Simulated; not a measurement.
# GaF6N2, PBE: a self-consistent calculation at fixed positions

Program: an electronic-structure code (development build), plane waves with its own PAW datasets. The cell is a crystal's, with a point defect. It was generated, and needn't be a real material.

## Input

Lengths are in Å, energies in eV and positions fractional. Keys for the starting density, mixing and convergence are left out.

```yaml
crystal:
  lattice:
    - [5.513999, -0.074305, 0.043592]
    - [-2.82135, 5.166015, -0.049223]
    - [0.036099, -0.026226, 4.8548]
  atoms:
    - { symbol: Ga, position: [0.003611, 0.989089, 0.003887] }
    - { symbol: F, position: [0.128704, 0.855255, 0.203168] }
    - { symbol: "N", position: [0.106243, 0.261198, 0.187738] }
    - { symbol: F, position: [0.734287, 0.864477, 0.208215] }
    - { symbol: F, position: [0.872255, 0.132821, 0.792238] }
    - { symbol: F, position: [0.256353, 0.128002, 0.803581] }
    - { symbol: F, position: [0.865931, 0.72844, 0.794531] }
    - { symbol: "N", position: [0.325624, 0.670469, 0.238841] }
    - { symbol: F, position: [0.658641, 0.331313, 0.745608] }
kpoints:
  mp_grid: { grid: [4, 4, 4], shift: [0.0, 0.5, 0.0] }
magnetization:
  spin_polarized: true
scf:
  occupations: { method: fermi_dirac, width: 0.0333 }
hamiltonian:
  pseudopotentials: { kind: paw }
  xc: pbe
total_charge: 2
basis:
  ecutwfc: 420
```

## Result

- Free energy: -9373.4019 eV per cell, -1041.4891 eV per atom (its zero depends on the PAW datasets)
- Energy extrapolated to zero smearing: -9373.3894 eV per cell
- Valence electrons: 63
- k-points at the start of the run: 32
- Spin: collinear
- Total spin moment of the cell: about 1.8 μB

Electrons near each atom are the smooth valence density's integral over a sphere (radii in Å: Ga 1.40, F 0.96, N 1.02). The spheres may overlap, only waves up to 11 Å⁻¹ are summed, and the values aren't ionic charges. The spin moments are the program's own, from other spheres that don't overlap.

| Atom | Electrons | Spin moment, μB |
|---|---|---|
| Ga 1 | 17.99 | -0.01 |
| F 2 | 6.68 | -0.07 |
| N 3 | 4.24 | -1.17 |
| F 4 | 6.67 | -0.10 |
| F 5 | 6.52 | 0.45 |
| F 6 | 6.71 | 0.27 |
| F 7 | 6.56 | 0.47 |
| N 8 | 3.76 | 0.94 |
| F 9 | 6.13 | 1.15 |

Long-wave Fourier components of the smooth valence density, as its integral over the cell times exp(-iG·r), in electrons:

| h k l | d, Å | Re | Im |
|---|---|---|---|
| 0 1 0 | 5.127 | 21.6 | 1.54 |
| 1 -1 0 | 4.909 | 19.3 | -4.63 |
| 0 0 1 | 4.854 | 21.2 | 4.28 |
| 1 0 0 | 4.804 | 20.7 | 3.66 |
| 0 1 -1 | 3.544 | -1.93 | 2.66 |
| 0 1 1 | 3.507 | 29.0 | -0.36 |
| 1 -1 1 | 3.484 | 24.4 | 0.11 |
| 1 0 1 | 3.429 | 3.14 | -0.94 |
| 1 -1 -1 | 3.420 | 2.00 | -2.23 |
| 1 0 -1 | 3.400 | 23.7 | -0.51 |
| 1 -2 0 | 2.939 | 11.5 | -1.87 |
| 1 1 0 | 2.872 | 12.5 | 1.43 |
| 2 -1 0 | 2.756 | 7.99 | 0.57 |
| 0 2 0 | 2.564 | -5.33 | 1.93 |

This state isn't known to be the ground state.
